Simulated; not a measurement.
# N8Si6, PBE: a self-consistent calculation at fixed positions

Program: an electronic-structure code (development build), plane waves with its own PAW datasets. The cell is disordered. It was generated, and needn't be a real material.

## Input

Lengths are in Å, energies in eV and positions fractional. Keys for the starting density, mixing and convergence are left out.

```yaml
crystal:
  lattice:
    - [4.950208, -0.004549, -0.309058]
    - [1.240166, 5.815703, 0.117463]
    - [1.580181, 1.089054, 5.651559]
  atoms:
    - { symbol: "N", position: [0.375198, 0.687839, 0.999611] }
    - { symbol: "N", position: [0.999979, 0.584737, 0.89171] }
    - { symbol: "N", position: [0.910061, 0.933128, 0.797494] }
    - { symbol: "N", position: [0.519652, 0.955231, 0.756748] }
    - { symbol: "N", position: [0.144903, 0.116205, 0.890854] }
    - { symbol: "N", position: [0.225777, 0.924603, 0.202285] }
    - { symbol: "N", position: [0.03902, 0.156054, 0.505843] }
    - { symbol: "N", position: [0.109193, 0.611021, 0.324536] }
    - { symbol: Si, position: [0.707239, 0.788567, 0.175494] }
    - { symbol: Si, position: [0.766945, 0.192146, 0.23573] }
    - { symbol: Si, position: [0.300598, 0.764217, 0.579237] }
    - { symbol: Si, position: [0.378526, 0.329272, 0.558042] }
    - { symbol: Si, position: [0.270957, 0.311007, 0.130936] }
    - { symbol: Si, position: [0.737947, 0.356946, 0.797578] }
kpoints:
  mp_grid: { grid: [4, 3, 3], shift: [0.0, 0.5, 0.5] }
magnetization:
  spin_polarized: false
scf:
  occupations: { method: fermi_dirac }
  lower_state_search: "off"
hamiltonian:
  pseudopotentials: { kind: paw }
  xc: pbe
basis:
  ecutwfc: 420
```

## Result

- Free energy: -6860.9479 eV per cell, -490.0677 eV per atom (its zero depends on the PAW datasets)
- Energy extrapolated to zero smearing: -6860.8419 eV per cell
- Valence electrons: 64
- k-points at the start of the run: 19
- Spin: not polarised

Electrons near each atom are the smooth valence density's integral over a sphere (radii in Å: N 1.02, Si 1.40). The spheres may overlap, only waves up to 11 Å⁻¹ are summed, and the values aren't ionic charges.

| Atom | Electrons |
|---|---|
| N 1 | 4.41 |
| N 2 | 4.50 |
| N 3 | 4.45 |
| N 4 | 4.45 |
| N 5 | 4.50 |
| N 6 | 4.49 |
| N 7 | 4.54 |
| N 8 | 4.51 |
| Si 9 | 2.98 |
| Si 10 | 3.23 |
| Si 11 | 3.08 |
| Si 12 | 3.26 |
| Si 13 | 3.27 |
| Si 14 | 3.06 |

Long-wave Fourier components of the smooth valence density, as its integral over the cell times exp(-iG·r), in electrons:

| h k l | d, Å | Re | Im |
|---|---|---|---|
| 0 0 1 | 5.699 | 6.84 | 3.92 |
| 0 1 0 | 5.678 | 6.90 | 3.32 |
| 1 0 0 | 4.790 | 7.89 | -10.6 |
| 0 1 1 | 4.553 | 1.23 | 9.83 |
| 1 0 1 | 3.999 | -5.46 | -0.99 |
| 1 1 0 | 3.996 | 2.18 | -2.35 |
| 1 1 1 | 3.834 | -0.27 | -4.26 |
| 0 1 -1 | 3.643 | -1.83 | 0.76 |
| 1 0 -1 | 3.406 | 3.77 | -0.81 |
| 1 -1 0 | 3.398 | -2.56 | 2.31 |
| 1 -1 -1 | 2.941 | 0.98 | -4.34 |
| 1 1 -1 | 2.901 | -0.62 | 1.97 |
| 1 -1 1 | 2.898 | -2.59 | 1.62 |
| 0 0 2 | 2.850 | -3.41 | 6.37 |

This state isn't known to be the ground state.
